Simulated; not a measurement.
# WSr2O6Ir, PBE: a self-consistent calculation at fixed positions

Program: an electronic-structure code (development build), plane waves with its own PAW datasets. The cell is a known structure type with other elements put in, then strained and with its atoms displaced. It was generated, and needn't be a real material.

## Input

Lengths are in Å, energies in eV and positions fractional. Keys for the starting density, mixing and convergence are left out.

```yaml
crystal:
  lattice:
    - [0.000777, 3.912829, 3.910229]
    - [3.909556, -0.000296, 3.911302]
    - [3.908367, 3.912712, 0.000893]
  atoms:
    - { symbol: W, position: [0.01263, 0.016787, 0.977955] }
    - { symbol: Sr, position: [0.25978, 0.175777, 0.297434] }
    - { symbol: Sr, position: [0.763208, 0.758578, 0.723336] }
    - { symbol: O, position: [0.710738, 0.212948, 0.331543] }
    - { symbol: O, position: [0.265543, 0.709842, 0.240989] }
    - { symbol: O, position: [0.202694, 0.739322, 0.759784] }
    - { symbol: O, position: [0.743503, 0.277536, 0.744347] }
    - { symbol: O, position: [0.286208, 0.234404, 0.71875] }
    - { symbol: O, position: [0.783827, 0.789837, 0.203598] }
    - { symbol: Ir, position: [0.52583, 0.533365, 0.475997] }
kpoints:
  mp_grid: { grid: [4, 4, 4], shift: [0.0, 0.0, 0.0] }
magnetization:
  spin_polarized: false
scf:
  occupations: { method: fermi_dirac, width: 0.0397 }
  lower_state_search: "off"
hamiltonian:
  pseudopotentials: { kind: paw }
  xc: pbe
basis:
  ecutwfc: 420
```

## Result

- Free energy: -32815.5665 eV per cell, -3281.5566 eV per atom (its zero depends on the PAW datasets)
- Energy extrapolated to zero smearing: -32815.5484 eV per cell
- Valence electrons: 87
- k-points at the start of the run: 36
- Spin: not polarised

Electrons near each atom are the smooth valence density's integral over a sphere (radii in Å: W 1.40, Sr 1.40, O 0.95, Ir 1.40). The spheres may overlap, only waves up to 11 Å⁻¹ are summed, and the values aren't ionic charges.

| Atom | Electrons |
|---|---|
| W 1 | 13.46 |
| Sr 2 | 8.16 |
| Sr 3 | 8.16 |
| O 4 | 5.78 |
| O 5 | 5.76 |
| O 6 | 5.81 |
| O 7 | 5.83 |
| O 8 | 5.75 |
| O 9 | 5.90 |
| Ir 10 | 16.85 |

Long-wave Fourier components of the smooth valence density, as its integral over the cell times exp(-iG·r), in electrons:

| h k l | d, Å | Re | Im |
|---|---|---|---|
| 0 1 0 | 4.517 | 1.15 | 2.31 |
| 1 1 1 | 4.516 | -2.03 | 2.12 |
| 1 0 0 | 4.515 | -3.24 | 1.41 |
| 0 0 1 | 4.515 | -7.76 | 0.40 |
| 1 0 1 | 3.913 | 19.4 | 1.98 |
| 1 1 0 | 3.910 | 18.5 | -0.45 |
| 0 1 1 | 3.909 | 19.0 | 1.78 |
| 0 1 -1 | 2.766 | 13.1 | 3.25 |
| 2 1 1 | 2.766 | 14.4 | 1.04 |
| 1 -1 0 | 2.765 | 15.1 | -3.27 |
| 1 1 2 | 2.765 | 16.0 | 1.92 |
| 1 2 1 | 2.765 | 14.1 | -3.29 |
| 1 0 -1 | 2.764 | 16.9 | -5.60 |
| 1 -1 1 | 2.359 | 1.12 | 0.11 |

This state isn't known to be the ground state.
